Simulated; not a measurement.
# La2S2, a composed functional: a self-consistent calculation at fixed positions

Program: an electronic-structure code (development build), plane waves with its own PAW datasets. The cell is strained, with displaced atoms. It was generated, and needn't be a real material.

## Input

Lengths are in Å, energies in eV and positions fractional. Keys for the starting density, mixing and convergence are left out.

```yaml
crystal:
  lattice:
    - [-3.004228, 5.833926, 2.93715]
    - [2.998699, -0.012827, 2.957275]
    - [2.965835, 2.887748, 0.020037]
  atoms:
    - { symbol: La, position: [0.983414, 0.880765, 0.995422] }
    - { symbol: La, position: [0.551295, 0.458054, 0.985213] }
    - { symbol: S, position: [0.298213, 0.848694, 0.434006] }
    - { symbol: S, position: [0.754862, 0.301885, 0.483976] }
kpoints:
  mp_grid: { grid: [3, 5, 5], shift: [0.0, 0.0, 0.0] }
magnetization:
  spin_polarized: false
scf:
  occupations: { method: fermi_dirac, width: 0.0465 }
  lower_state_search: "off"
hamiltonian:
  pseudopotentials: { kind: paw }
  xc: { exchange: rpw86, correlation: lda }
basis:
  ecutwfc: 420
```

## Result

- Free energy: -14615.4052 eV per cell, -3653.8513 eV per atom (its zero depends on the PAW datasets)
- Energy extrapolated to zero smearing: -14615.3958 eV per cell
- Valence electrons: 34
- k-points at the start of the run: 38
- Spin: not polarised

Electrons near each atom are the smooth valence density's integral over a sphere (radii in Å: La 1.40, S 1.32). The spheres may overlap, only waves up to 11 Å⁻¹ are summed, and the values aren't ionic charges.

| Atom | Electrons |
|---|---|
| La 1 | 8.42 |
| La 2 | 8.44 |
| S 3 | 5.52 |
| S 4 | 5.83 |

Long-wave Fourier components of the smooth valence density, as its integral over the cell times exp(-iG·r), in electrons:

| h k l | d, Å | Re | Im |
|---|---|---|---|
| 1 0 0 | 6.810 | -1.01 | 3.94 |
| 0 1 1 | 3.584 | -1.17 | 1.78 |
| 0 1 0 | 3.559 | -0.29 | 1.82 |
| 1 0 1 | 3.498 | -0.10 | 1.91 |
| 1 -1 0 | 3.420 | 1.75 | -7.88 |
| 2 0 0 | 3.405 | 2.65 | 0.23 |
| 1 1 1 | 3.400 | 1.92 | 6.43 |
| 0 0 1 | 3.370 | 3.41 | -1.06 |
| 1 -1 -1 | 2.983 | 11.8 | -4.76 |
| 1 1 0 | 2.942 | 10.5 | -0.39 |
| 2 0 1 | 2.905 | 12.1 | -1.51 |
| 2 -1 0 | 2.720 | 1.46 | 0.92 |
| 1 0 -1 | 2.696 | 1.38 | 1.01 |
| 2 1 1 | 2.689 | -0.40 | 3.03 |

This state isn't known to be the ground state.
